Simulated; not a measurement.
# Cu2P2, PBE +U: a self-consistent calculation at fixed positions

Program: an electronic-structure code (development build), plane waves with its own PAW datasets. The cell is a known structure type with other elements put in, at an estimated volume. It was generated, and needn't be a real material.

## Input

Lengths are in Å, energies in eV and positions fractional. Keys for the starting density, mixing and convergence are left out.

```yaml
crystal:
  lattice:
    - [2.61298018, 2.61298018, 0.0]
    - [-2.61298018, 2.61298018, 0.0]
    - [0.0, 0.0, 5.22596037]
  atoms:
    - { symbol: Cu, position: [0.0, 0.0, 0.0], spin: 2.0 }
    - { symbol: Cu, position: [0.5, 0.5, 0.5], spin: 2.0 }
    - { symbol: P, position: [0.5, 0.0, 0.25] }
    - { symbol: P, position: [0.0, 0.5, 0.75] }
kpoints:
  mp_grid: { grid: [5, 5, 4], shift: [0.0, 0.0, 0.0] }
magnetization:
  spin_polarized: true
scf:
  occupations: { method: fermi_dirac, width: 0.0193 }
hamiltonian:
  pseudopotentials: { kind: paw }
  xc: pbe
  hubbard:
    projectors: all-electron-ortho-atomic
    sites: [{ species: Cu, l: d, u_eff: 4.45 }]
basis:
  ecutwfc: 420
```

## Result

- Free energy: -14759.1130 eV per cell, -3689.7783 eV per atom (its zero depends on the PAW datasets)
- Energy extrapolated to zero smearing: -14759.1094 eV per cell
- Valence electrons: 48
- k-points at the start of the run: 18
- Spin: collinear
- Total spin moment of the cell: about 0.1 μB

Electrons near each atom are the smooth valence density's integral over a sphere (radii in Å: Cu 1.40, P 1.39). The spheres may overlap, only waves up to 11 Å⁻¹ are summed, and the values aren't ionic charges. The spin moments are the program's own, from other spheres that don't overlap.

| Atom | Electrons | Spin moment, μB |
|---|---|---|
| Cu 1 | 18.98 | 0.01 |
| Cu 2 | 18.98 | 0.01 |
| P 3 | 4.58 | 0.01 |
| P 4 | 4.58 | 0.01 |

Long-wave Fourier components of the smooth valence density, as its integral over the cell times exp(-iG·r), in electrons:

| h k l | d, Å | Re | Im |
|---|---|---|---|
| 0 1 1 | 3.017 | 29.1 | -3.42 |
| 0 1 -1 | 3.017 | 29.1 | 3.42 |
| 1 0 1 | 3.017 | 29.1 | 3.42 |
| 1 0 -1 | 3.017 | 29.1 | -3.42 |
| 0 0 2 | 2.613 | 24.8 | 0.00 |
| 1 1 0 | 2.613 | 24.8 | 0.00 |
| 1 -1 0 | 2.613 | 24.8 | 0.00 |
| 1 1 2 | 1.848 | 21.5 | 0.00 |
| 1 1 -2 | 1.848 | 21.5 | 0.00 |
| 1 -1 2 | 1.848 | 21.5 | 0.00 |
| 1 -1 -2 | 1.848 | 21.5 | 0.00 |
| 0 2 0 | 1.848 | 21.5 | 0.00 |
| 2 0 0 | 1.848 | 21.5 | 0.00 |
| 0 1 3 | 1.576 | 18.1 | -0.29 |

This state isn't known to be the ground state.
